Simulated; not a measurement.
# Tl3Y3Mg3, PBE: a self-consistent calculation at fixed positions

Program: an electronic-structure code (development build), plane waves with its own PAW datasets. The cell matches entry 7222790 of the Crystallography Open Database, at 0.972 times its volume per atom.

## Input

Lengths are in Å, energies in eV and positions fractional. Keys for the starting density, mixing and convergence are left out.

```yaml
crystal:
  lattice:
    - [3.717507, 6.438911, 0.0]
    - [-3.717507, 6.438911, 0.0]
    - [0.0, 0.0, 4.555618]
  atoms:
    - { symbol: Tl, position: [0.3333, 0.3334, 0.5] }
    - { symbol: Tl, position: [0.6667, 0.6666, 0.5] }
    - { symbol: "Y", position: [0.5712, 0.4288, 0.0] }
    - { symbol: "Y", position: [0.4288, 0.0, 0.0] }
    - { symbol: "Y", position: [0.0, 0.5712, 0.0] }
    - { symbol: Tl, position: [0.0, 0.0, 0.0] }
    - { symbol: Mg, position: [0.2442, 0.7558, 0.5] }
    - { symbol: Mg, position: [0.7558, 0.0, 0.5] }
    - { symbol: Mg, position: [0.0, 0.2442, 0.5] }
kpoints:
  mp_grid: { grid: [3, 3, 4], shift: [0.0, 0.0, 0.0] }
magnetization:
  spin_polarized: false
scf:
  occupations: { method: fermi_dirac }
  lower_state_search: "off"
hamiltonian:
  pseudopotentials: { kind: paw }
  xc: pbe
basis:
  ecutwfc: 420
```

## Result

- Free energy: -51652.8978 eV per cell, -5739.2109 eV per atom (its zero depends on the PAW datasets)
- Energy extrapolated to zero smearing: -51652.8528 eV per cell
- Valence electrons: 102
- k-points at the start of the run: 12
- Spin: not polarised

Electrons near each atom are the smooth valence density's integral over a sphere (radii in Å: Tl 1.40, Y 1.40, Mg 1.40). The spheres may overlap, only waves up to 11 Å⁻¹ are summed, and the values aren't ionic charges.

| Atom | Electrons |
|---|---|
| Tl 1 | 11.56 |
| Tl 2 | 11.56 |
| Y 3 | 8.82 |
| Y 4 | 8.82 |
| Y 5 | 8.82 |
| Tl 6 | 11.52 |
| Mg 7 | 9.02 |
| Mg 8 | 9.02 |
| Mg 9 | 9.02 |

Long-wave Fourier components of the smooth valence density, as its integral over the cell times exp(-iG·r), in electrons:

| h k l | d, Å | Re | Im |
|---|---|---|---|
| 0 1 0 | 6.439 | 2.38 | 0.00 |
| 1 0 0 | 6.439 | 2.39 | 0.00 |
| 1 1 0 | 6.439 | 2.39 | 0.00 |
| 0 0 1 | 4.556 | -12.0 | 0.00 |
| 0 1 1 | 3.719 | 3.45 | 0.00 |
| 0 1 -1 | 3.719 | 3.45 | 0.00 |
| 1 0 1 | 3.719 | 3.44 | 0.00 |
| 1 0 -1 | 3.719 | 3.44 | 0.00 |
| 1 1 1 | 3.719 | 3.44 | 0.00 |
| 1 1 -1 | 3.719 | 3.44 | 0.00 |
| 1 2 0 | 3.717 | 10.8 | 4.29 |
| 1 -1 0 | 3.717 | 10.8 | 4.29 |
| 2 1 0 | 3.717 | 10.8 | -4.29 |
| 0 2 0 | 3.220 | 5.31 | 0.00 |

This state isn't known to be the ground state.
